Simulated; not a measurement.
# Hg2Cl8PdRb2, a composed functional: a self-consistent calculation at fixed positions

Program: an electronic-structure code (development build), plane waves with its own PAW datasets. The cell is strained, with displaced atoms. It was generated, and needn't be a real material.

## Input

Lengths are in Å, energies in eV and positions fractional. Keys for the starting density, mixing and convergence are left out.

```yaml
crystal:
  lattice:
    - [5.54255, 3.382103, -0.027074]
    - [5.659255, -3.578042, 0.09588]
    - [3.229217, 0.109218, -8.83389]
  atoms:
    - { symbol: Hg, position: [0.107944, 0.126828, 0.615203] }
    - { symbol: Hg, position: [0.835911, 0.863083, 0.393312] }
    - { symbol: Cl, position: [0.919898, 0.954513, 0.663671] }
    - { symbol: Cl, position: [0.11706, 0.088025, 0.294861] }
    - { symbol: Cl, position: [0.859168, 0.374274, 0.87919] }
    - { symbol: Cl, position: [0.545568, 0.156046, 0.151503] }
    - { symbol: Cl, position: [0.077854, 0.663249, 0.123692] }
    - { symbol: Cl, position: [0.380637, 0.862941, 0.866894] }
    - { symbol: Pd, position: [0.019849, 0.004708, 0.008871] }
    - { symbol: Rb, position: [0.370942, 0.367858, 0.845871] }
    - { symbol: Rb, position: [0.671156, 0.626131, 0.130485] }
    - { symbol: Cl, position: [0.361964, 0.33955, 0.516155] }
    - { symbol: Cl, position: [0.620599, 0.664785, 0.486255] }
kpoints:
  mp_grid: { grid: [3, 3, 2], shift: [0.0, 0.0, 0.0] }
magnetization:
  spin_polarized: false
scf:
  occupations: { method: fermi_dirac }
  lower_state_search: "off"
hamiltonian:
  pseudopotentials: { kind: paw }
  xc: { exchange: b88, correlation: none }
basis:
  ecutwfc: 420
```

## Result

- Free energy: -49356.5552 eV per cell, -3796.6581 eV per atom (its zero depends on the PAW datasets)
- Energy extrapolated to zero smearing: -49356.5540 eV per cell
- Valence electrons: 132
- k-points at the start of the run: 10
- Spin: not polarised

Electrons near each atom are the smooth valence density's integral over a sphere (radii in Å: Hg 1.40, Cl 1.28, Pd 1.40, Rb 1.40). The spheres may overlap, only waves up to 11 Å⁻¹ are summed, and the values aren't ionic charges.

| Atom | Electrons |
|---|---|
| Hg 1 | 19.04 |
| Hg 2 | 18.56 |
| Cl 3 | 6.85 |
| Cl 4 | 6.13 |
| Cl 5 | 6.28 |
| Cl 6 | 6.16 |
| Cl 7 | 6.38 |
| Cl 8 | 6.29 |
| Pd 9 | 17.41 |
| Rb 10 | 7.47 |
| Rb 11 | 7.51 |
| Cl 12 | 6.18 |
| Cl 13 | 6.32 |

Long-wave Fourier components of the smooth valence density, as its integral over the cell times exp(-iG·r), in electrons:

| h k l | d, Å | Re | Im |
|---|---|---|---|
| 0 0 1 | 8.849 | -2.35 | -0.65 |
| 0 1 0 | 5.926 | 34.0 | -0.94 |
| 1 0 0 | 5.688 | 30.0 | 0.96 |
| 1 1 1 | 5.401 | 33.9 | 4.48 |
| 0 1 1 | 5.333 | 12.5 | -1.17 |
| 1 0 1 | 5.327 | 16.3 | -2.75 |
| 1 1 0 | 5.268 | 10.4 | -4.62 |
| 0 1 -1 | 4.597 | -24.3 | 0.36 |
| 0 0 2 | 4.425 | 18.8 | -3.93 |
| 1 0 -1 | 4.381 | -18.5 | -5.49 |
| 1 1 2 | 4.149 | -5.43 | -7.48 |
| 1 1 -1 | 3.974 | -0.99 | -10.9 |
| 1 0 2 | 3.919 | -3.21 | -5.93 |
| 0 1 2 | 3.852 | -5.63 | 0.38 |

This state isn't known to be the ground state.
